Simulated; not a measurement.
# ZnF2N2H4, BLYP: a self-consistent calculation at fixed positions

Program: an electronic-structure code (development build), plane waves with its own PAW datasets. The cell is a known structure type with other elements put in, at an estimated volume. It was generated, and needn't be a real material.

## Input

Lengths are in Å, energies in eV and positions fractional. Keys for the starting density, mixing and convergence are left out.

```yaml
crystal:
  lattice:
    - [0.0, 3.104294, 0.0]
    - [5.108843, -1.552147, 0.0]
    - [1.304466, 0.0, -4.636766]
  atoms:
    - { symbol: Zn, position: [0.0, 0.0, 0.0] }
    - { symbol: F, position: [0.8812, 0.7624, 0.7537] }
    - { symbol: F, position: [0.1188, 0.2376, 0.2463] }
    - { symbol: "N", position: [0.6067, 0.2134, 0.7706] }
    - { symbol: "N", position: [0.3933, 0.7866, 0.2294] }
    - { symbol: H, position: [0.61, 0.22, 0.566] }
    - { symbol: H, position: [0.39, 0.78, 0.434] }
    - { symbol: H, position: [0.701, 0.402, 0.7762] }
    - { symbol: H, position: [0.299, 0.598, 0.2238] }
kpoints:
  mp_grid: { grid: [6, 4, 4], shift: [0.5, 0.5, 0.5] }
magnetization:
  spin_polarized: false
scf:
  occupations: { method: fermi_dirac }
  lower_state_search: "off"
hamiltonian:
  pseudopotentials: { kind: paw }
  xc: blyp
basis:
  ecutwfc: 420
```

## Result

- Free energy: -5782.7620 eV per cell, -642.5291 eV per atom (its zero depends on the PAW datasets)
- Energy extrapolated to zero smearing: -5782.6920 eV per cell
- Valence electrons: 40
- k-points at the start of the run: 48
- Spin: not polarised

Electrons near each atom are the smooth valence density's integral over a sphere (radii in Å: Zn 1.40, F 0.96, N 1.02, H 0.66). The spheres may overlap, only waves up to 11 Å⁻¹ are summed, and the values aren't ionic charges.

| Atom | Electrons |
|---|---|
| Zn 1 | 12.15 |
| F 2 | 6.67 |
| F 3 | 6.67 |
| N 4 | 5.28 |
| N 5 | 5.28 |
| H 6 | 1.03 |
| H 7 | 1.03 |
| H 8 | 1.05 |
| H 9 | 1.05 |

Long-wave Fourier components of the smooth valence density, as its integral over the cell times exp(-iG·r), in electrons:

| h k l | d, Å | Re | Im |
|---|---|---|---|
| 0 1 0 | 4.918 | 12.2 | 0.00 |
| 0 0 1 | 4.637 | 10.3 | 0.00 |
| 0 1 1 | 3.950 | 6.04 | 0.00 |
| 0 1 -1 | 2.993 | 11.4 | 0.00 |
| 1 0 0 | 2.960 | 9.71 | 0.00 |
| 1 -1 0 | 2.960 | 9.71 | 0.00 |
| 1 0 1 | 2.593 | -3.91 | 0.00 |
| 1 -1 -1 | 2.593 | -3.91 | 0.00 |
| 0 2 1 | 2.466 | 7.72 | 0.00 |
| 0 2 0 | 2.459 | -7.77 | 0.00 |
| 1 0 -1 | 2.408 | 18.4 | 0.00 |
| 1 -1 1 | 2.408 | 18.4 | 0.00 |
| 0 1 2 | 2.358 | 6.54 | 0.00 |
| 0 0 2 | 2.318 | -7.38 | 0.00 |

This state isn't known to be the ground state.
